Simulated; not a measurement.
# Cd2AlB2, PBE: a self-consistent calculation at fixed positions

Program: an electronic-structure code (development build), plane waves with its own PAW datasets. The cell is a known structure type with other elements put in, then strained and with its atoms displaced. It was generated, and needn't be a real material.

## Input

Lengths are in Å, energies in eV and positions fractional. Keys for the starting density, mixing and convergence are left out.

```yaml
crystal:
  lattice:
    - [3.280642, 0.015955, 0.099832]
    - [1.610288, -6.021872, 0.009603]
    - [-0.097598, -0.020937, -3.092506]
  atoms:
    - { symbol: Cd, position: [0.160425, 0.733705, 0.957902] }
    - { symbol: Cd, position: [0.81573, 0.284872, 0.080201] }
    - { symbol: Al, position: [0.541209, 0.992988, 0.52393] }
    - { symbol: B, position: [0.721116, 0.592789, 0.547357] }
    - { symbol: B, position: [0.331276, 0.374595, 0.457919] }
kpoints:
  mp_grid: { grid: [6, 3, 6], shift: [0.5, 0.5, 0.5] }
magnetization:
  spin_polarized: false
scf:
  occupations: { method: methfessel_paxton, width: 0.0544 }
  lower_state_search: "off"
hamiltonian:
  pseudopotentials: { kind: paw }
  xc: pbe
basis:
  ecutwfc: 420
```

## Result

- Free energy: -17351.3377 eV per cell, -3470.2675 eV per atom (its zero depends on the PAW datasets)
- Energy extrapolated to zero smearing: -17351.3377 eV per cell
- Valence electrons: 49
- k-points at the start of the run: 54
- Spin: not polarised

Electrons near each atom are the smooth valence density's integral over a sphere (radii in Å: Cd 1.40, Al 1.40, B 1.15). The spheres may overlap, only waves up to 11 Å⁻¹ are summed, and the values aren't ionic charges.

| Atom | Electrons |
|---|---|
| Cd 1 | 19.20 |
| Cd 2 | 19.40 |
| Al 3 | 2.33 |
| B 4 | 2.84 |
| B 5 | 3.00 |

Long-wave Fourier components of the smooth valence density, as its integral over the cell times exp(-iG·r), in electrons:

| h k l | d, Å | Re | Im |
|---|---|---|---|
| 0 1 0 | 6.029 | -7.51 | 0.03 |
| 1 0 0 | 3.169 | 11.4 | 1.30 |
| 1 1 0 | 3.154 | 20.5 | 0.60 |
| 0 0 1 | 3.088 | 21.8 | -2.89 |
| 0 2 0 | 3.015 | -24.4 | 3.15 |
| 0 1 1 | 2.763 | -11.9 | 2.50 |
| 0 1 -1 | 2.734 | 7.51 | 0.56 |
| 1 -1 0 | 2.551 | -20.7 | -3.43 |
| 1 2 0 | 2.528 | -15.4 | 0.81 |
| 1 0 -1 | 2.285 | 3.09 | 0.30 |
| 1 1 -1 | 2.271 | 20.5 | 2.79 |
| 0 2 1 | 2.171 | -14.7 | 3.66 |
| 1 1 1 | 2.147 | 10.9 | -1.10 |
| 1 0 1 | 2.145 | 15.3 | -0.64 |

This state isn't known to be the ground state.
